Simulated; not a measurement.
# Cl4Se4, BLYP: a self-consistent calculation at fixed positions

Program: an electronic-structure code (development build), plane waves with its own PAW datasets. The cell is a known structure type with other elements put in, at an estimated volume. It was generated, and needn't be a real material.

## Input

Lengths are in Å, energies in eV and positions fractional. Keys for the starting density, mixing and convergence are left out.

```yaml
crystal:
  lattice:
    - [-3.941125, 3.941125, 3.439885]
    - [3.941125, -3.941125, 3.439885]
    - [3.941125, 3.941125, -3.439885]
  atoms:
    - { symbol: Cl, position: [0.25, 0.25, 0.0] }
    - { symbol: Cl, position: [0.75, 0.75, 0.0] }
    - { symbol: Cl, position: [0.75, 0.25, 0.5] }
    - { symbol: Cl, position: [0.25, 0.75, 0.5] }
    - { symbol: Se, position: [0.679, 0.179, 0.858] }
    - { symbol: Se, position: [0.179, 0.321, 0.5] }
    - { symbol: Se, position: [0.321, 0.821, 0.142] }
    - { symbol: Se, position: [0.821, 0.679, 0.5] }
kpoints:
  mp_grid: { grid: [4, 4, 3], shift: [0.5, 0.5, 0.5] }
magnetization:
  spin_polarized: false
scf:
  occupations: { method: fermi_dirac }
  lower_state_search: "off"
hamiltonian:
  pseudopotentials: { kind: paw }
  xc: blyp
basis:
  ecutwfc: 420
```

## Result

- Free energy: -26252.5030 eV per cell, -3281.5629 eV per atom (its zero depends on the PAW datasets)
- Energy extrapolated to zero smearing: -26252.3093 eV per cell
- Valence electrons: 92
- k-points at the start of the run: 16
- Spin: not polarised

Electrons near each atom are the smooth valence density's integral over a sphere (radii in Å: Cl 1.28, Se 1.40). The spheres may overlap, only waves up to 11 Å⁻¹ are summed, and the values aren't ionic charges.

| Atom | Electrons |
|---|---|
| Cl 1 | 5.99 |
| Cl 2 | 5.99 |
| Cl 3 | 6.05 |
| Cl 4 | 6.05 |
| Se 5 | 14.51 |
| Se 6 | 14.51 |
| Se 7 | 14.51 |
| Se 8 | 14.51 |

Long-wave Fourier components of the smooth valence density, as the integral over the cell of the density times exp(-iG·r), in electrons:

| h k l | d, Å | Re | Im |
|---|---|---|---|
| 1 -1 0 | 5.574 | -9.95 | 0.00 |
| 0 0 1 | 5.574 | -9.94 | 0.00 |
| 1 -1 1 | 3.941 | -12.6 | 0.00 |
| 1 -1 -1 | 3.941 | -12.6 | 0.00 |
| 1 1 -1 | 3.440 | 30.4 | 0.00 |
| 2 -1 0 | 3.137 | 31.1 | 0.00 |
| 0 1 1 | 3.137 | 31.1 | 0.00 |
| 0 1 -2 | 3.137 | -31.1 | 0.00 |
| 1 0 1 | 3.137 | -31.1 | 0.00 |
| 1 0 -2 | 3.137 | 31.1 | 0.00 |
| 1 -2 0 | 3.137 | -31.1 | 0.00 |
| 1 -2 1 | 3.137 | 31.1 | 0.00 |
| 2 -1 -1 | 3.137 | -31.1 | 0.00 |
| 0 2 -1 | 2.927 | -7.95 | 0.00 |

This state isn't known to be the ground state.
